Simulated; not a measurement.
# Mn7Gd3, PBE: a self-consistent calculation at fixed positions

Program: an electronic-structure code (development build), plane waves with its own PAW datasets. The cell is a known structure type with other elements put in, at an estimated volume. It was generated, and needn't be a real material.

## Input

Lengths are in Å, energies in eV and positions fractional. Keys for the starting density, mixing and convergence are left out.

```yaml
crystal:
  lattice:
    - [3.96368067, 0.0, 0.0]
    - [1.98184033, -11.7835455, 0.0]
    - [0.0, 0.0, -3.89488993]
  atoms:
    - { symbol: Mn, position: [0.205, 0.59, 0.5] }
    - { symbol: Mn, position: [0.795, 0.41, 0.5] }
    - { symbol: Mn, position: [0.095, 0.81, 0.0] }
    - { symbol: Mn, position: [0.905, 0.19, 0.0] }
    - { symbol: Gd, position: [0.0, 0.0, 0.5] }
    - { symbol: Mn, position: [0.403, 0.194, 0.5] }
    - { symbol: Mn, position: [0.597, 0.806, 0.5] }
    - { symbol: Mn, position: [0.5, 0.0, 0.0] }
    - { symbol: Gd, position: [0.317, 0.366, 0.0] }
    - { symbol: Gd, position: [0.683, 0.634, 0.0] }
kpoints:
  mp_grid: { grid: [5, 2, 5], shift: [0.0, 0.5, 0.0] }
magnetization:
  spin_polarized: true
scf:
  occupations: { method: fermi_dirac, width: 0.0262 }
hamiltonian:
  pseudopotentials: { kind: paw }
  xc: pbe
basis:
  ecutwfc: 420
```

## Result

- Free energy: -55284.0743 eV per cell, -5528.4074 eV per atom (its zero depends on the PAW datasets)
- Energy extrapolated to zero smearing: -55284.0612 eV per cell
- Valence electrons: 159
- k-points at the start of the run: 15
- Spin: collinear
- Total spin moment of the cell: about -1.4 μB

Electrons near each atom are the smooth valence density's integral over a sphere (radii in Å: Mn 1.40, Gd 1.40). The spheres may overlap, only waves up to 11 Å⁻¹ are summed, and the values aren't ionic charges. The spin moments are the program's own, from other spheres that don't overlap.

| Atom | Electrons | Spin moment, μB |
|---|---|---|
| Mn 1 | 14.25 | -3.26 |
| Mn 2 | 14.25 | -3.26 |
| Mn 3 | 14.26 | -3.41 |
| Mn 4 | 14.26 | -3.41 |
| Gd 5 | 16.06 | 7.10 |
| Mn 6 | 14.27 | -3.40 |
| Mn 7 | 14.27 | -3.40 |
| Mn 8 | 14.32 | -3.18 |
| Gd 9 | 16.02 | 7.11 |
| Gd 10 | 16.02 | 7.11 |

Long-wave Fourier components of the smooth valence density, as its integral over the cell times exp(-iG·r), in electrons:

| h k l | d, Å | Re | Im |
|---|---|---|---|
| 0 1 0 | 11.784 | 5.04 | 0.00 |
| 0 2 0 | 5.892 | -3.46 | 0.00 |
| 0 3 0 | 3.928 | 6.10 | 0.00 |
| 1 0 0 | 3.909 | -2.79 | 0.00 |
| 1 1 0 | 3.909 | -2.79 | 0.00 |
| 0 0 1 | 3.895 | 0.72 | 0.00 |
| 0 1 1 | 3.698 | 3.29 | 0.00 |
| 0 1 -1 | 3.698 | 3.29 | 0.00 |
| 1 2 0 | 3.539 | 6.91 | 0.00 |
| 1 -1 0 | 3.539 | 6.92 | 0.00 |
| 0 2 1 | 3.249 | -11.4 | 0.00 |
| 0 2 -1 | 3.249 | -11.4 | 0.00 |
| 1 3 0 | 3.034 | 2.75 | 0.00 |
| 1 -2 0 | 3.034 | 2.75 | 0.00 |

This state isn't known to be the ground state.
